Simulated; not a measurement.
# Ba2Co2S2O2, r2SCAN: a self-consistent calculation at fixed positions

Program: an electronic-structure code (development build), plane waves with its own PAW datasets. The cell is a known structure type with other elements put in, at an estimated volume. It was generated, and needn't be a real material.

## Input

Lengths are in Å, energies in eV and positions fractional. Keys for the starting density, mixing and convergence are left out.

```yaml
crystal:
  lattice:
    - [3.936936, 0.0, 0.0]
    - [1.968468, -6.386553, 0.0]
    - [0.0, 0.0, -6.078953]
  atoms:
    - { symbol: Ba, position: [0.39205, 0.2159, 0.75] }
    - { symbol: Ba, position: [0.60795, 0.7841, 0.25] }
    - { symbol: Co, position: [0.09778, 0.80444, 0.75], spin: 3.0 }
    - { symbol: Co, position: [0.90222, 0.19556, 0.25], spin: -3.0 }
    - { symbol: S, position: [0.69394, 0.61212, 0.75] }
    - { symbol: S, position: [0.30606, 0.38788, 0.25] }
    - { symbol: O, position: [0.0, 0.0, 0.0] }
    - { symbol: O, position: [0.0, 0.0, 0.5] }
kpoints:
  mp_grid: { grid: [5, 3, 3], shift: [0.0, 0.0, 0.5] }
magnetization:
  spin_polarized: true
scf:
  occupations: { method: fermi_dirac }
hamiltonian:
  pseudopotentials: { kind: paw }
  xc: r2scan
basis:
  ecutwfc: 500
```

## Result

- Free energy: -25150.0457 eV per cell, -3143.7557 eV per atom (its zero depends on the PAW datasets)
- Energy extrapolated to zero smearing: -25150.0443 eV per cell
- Valence electrons: 78
- k-points at the start of the run: 16
- Spin: collinear
- Total spin moment of the cell: about 0.0 μB

Electrons near each atom are the smooth valence density's integral over a sphere (radii in Å: Ba 1.40, Co 1.39, S 1.32, O 0.95). The spheres may overlap, only waves up to 11 Å⁻¹ are summed, and the values aren't ionic charges. The spin moments are the program's own, from other spheres that don't overlap.

| Atom | Electrons | Spin moment, μB |
|---|---|---|
| Ba 1 | 7.40 | 0.00 |
| Ba 2 | 7.40 | 0.00 |
| Co 3 | 16.67 | 2.26 |
| Co 4 | 16.67 | -2.26 |
| S 5 | 5.45 | 0.08 |
| S 6 | 5.45 | -0.08 |
| O 7 | 5.68 | 0.00 |
| O 8 | 5.68 | 0.00 |

Long-wave Fourier components of the smooth valence density, as its integral over the cell times exp(-iG·r), in electrons:

| h k l | d, Å | Re | Im |
|---|---|---|---|
| 0 1 0 | 6.387 | 17.3 | 0.00 |
| 0 1 1 | 4.403 | -21.4 | 0.00 |
| 0 1 -1 | 4.403 | 21.4 | 0.00 |
| 1 0 0 | 3.762 | 22.5 | 0.00 |
| 1 1 0 | 3.762 | 22.5 | 0.00 |
| 1 0 1 | 3.199 | 14.0 | 0.00 |
| 1 0 -1 | 3.199 | -14.0 | 0.00 |
| 1 1 1 | 3.199 | -14.0 | 0.00 |
| 1 1 -1 | 3.199 | 14.0 | 0.00 |
| 0 2 0 | 3.193 | -16.5 | 0.00 |
| 0 0 2 | 3.039 | -28.3 | 0.00 |
| 1 2 0 | 2.891 | 9.56 | 0.00 |
| 1 -1 0 | 2.891 | 9.56 | 0.00 |
| 0 2 1 | 2.827 | -7.92 | 0.00 |

This state isn't known to be the ground state.
